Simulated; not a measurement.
# As6Ir2, r2SCAN: a self-consistent calculation at fixed positions

Program: an electronic-structure code (development build), plane waves with its own PAW datasets. The cell is a known structure type with other elements put in, at an estimated volume. It was generated, and needn't be a real material.

## Input

Lengths are in Å, energies in eV and positions fractional. Keys for the starting density, mixing and convergence are left out.

```yaml
crystal:
  lattice:
    - [5.48888675, 0.0, 0.0]
    - [0.0, 5.48888675, 0.0]
    - [0.0, 0.0, 5.48888675]
  atoms:
    - { symbol: As, position: [0.25, 0.0, 0.5] }
    - { symbol: As, position: [0.5, 0.75, 0.0] }
    - { symbol: As, position: [0.75, 0.0, 0.5] }
    - { symbol: As, position: [0.5, 0.25, 0.0] }
    - { symbol: As, position: [0.0, 0.5, 0.75] }
    - { symbol: As, position: [0.0, 0.5, 0.25] }
    - { symbol: Ir, position: [0.0, 0.0, 0.0] }
    - { symbol: Ir, position: [0.5, 0.5, 0.5] }
kpoints:
  mp_grid: { grid: [4, 4, 4], shift: [0.5, 0.5, 0.5] }
magnetization:
  spin_polarized: false
scf:
  occupations: { method: fermi_dirac }
  lower_state_search: "off"
hamiltonian:
  pseudopotentials: { kind: paw }
  xc: r2scan
basis:
  ecutwfc: 500
```

## Result

- Free energy: -53078.3708 eV per cell, -6634.7964 eV per atom (its zero depends on the PAW datasets)
- Energy extrapolated to zero smearing: -53078.2983 eV per cell
- Valence electrons: 124
- k-points at the start of the run: 4
- Spin: not polarised

Electrons near each atom are the smooth valence density's integral over a sphere (radii in Å: As 1.40, Ir 1.40). The spheres may overlap, only waves up to 11 Å⁻¹ are summed, and the values aren't ionic charges.

| Atom | Electrons |
|---|---|
| As 1 | 13.69 |
| As 2 | 13.69 |
| As 3 | 13.69 |
| As 4 | 13.69 |
| As 5 | 13.69 |
| As 6 | 13.69 |
| Ir 7 | 15.53 |
| Ir 8 | 15.53 |

Long-wave Fourier components of the smooth valence density, as its integral over the cell times exp(-iG·r), in electrons:

| h k l | d, Å | Re | Im |
|---|---|---|---|
| 0 1 1 | 3.881 | 1.46 | 0.00 |
| 0 1 -1 | 3.881 | 1.46 | 0.00 |
| 1 0 1 | 3.881 | 1.46 | 0.00 |
| 1 0 -1 | 3.881 | 1.46 | 0.00 |
| 1 1 0 | 3.881 | 1.46 | 0.00 |
| 1 -1 0 | 3.881 | 1.46 | 0.00 |
| 0 0 2 | 2.744 | 36.8 | 0.00 |
| 0 2 0 | 2.744 | 36.8 | 0.00 |
| 2 0 0 | 2.744 | 36.8 | 0.00 |
| 0 1 2 | 2.455 | 34.4 | 0.00 |
| 0 1 -2 | 2.455 | 34.4 | 0.00 |
| 0 2 1 | 2.455 | -34.4 | 0.00 |
| 0 2 -1 | 2.455 | -34.4 | 0.00 |
| 1 0 2 | 2.455 | -34.4 | 0.00 |

This state isn't known to be the ground state.
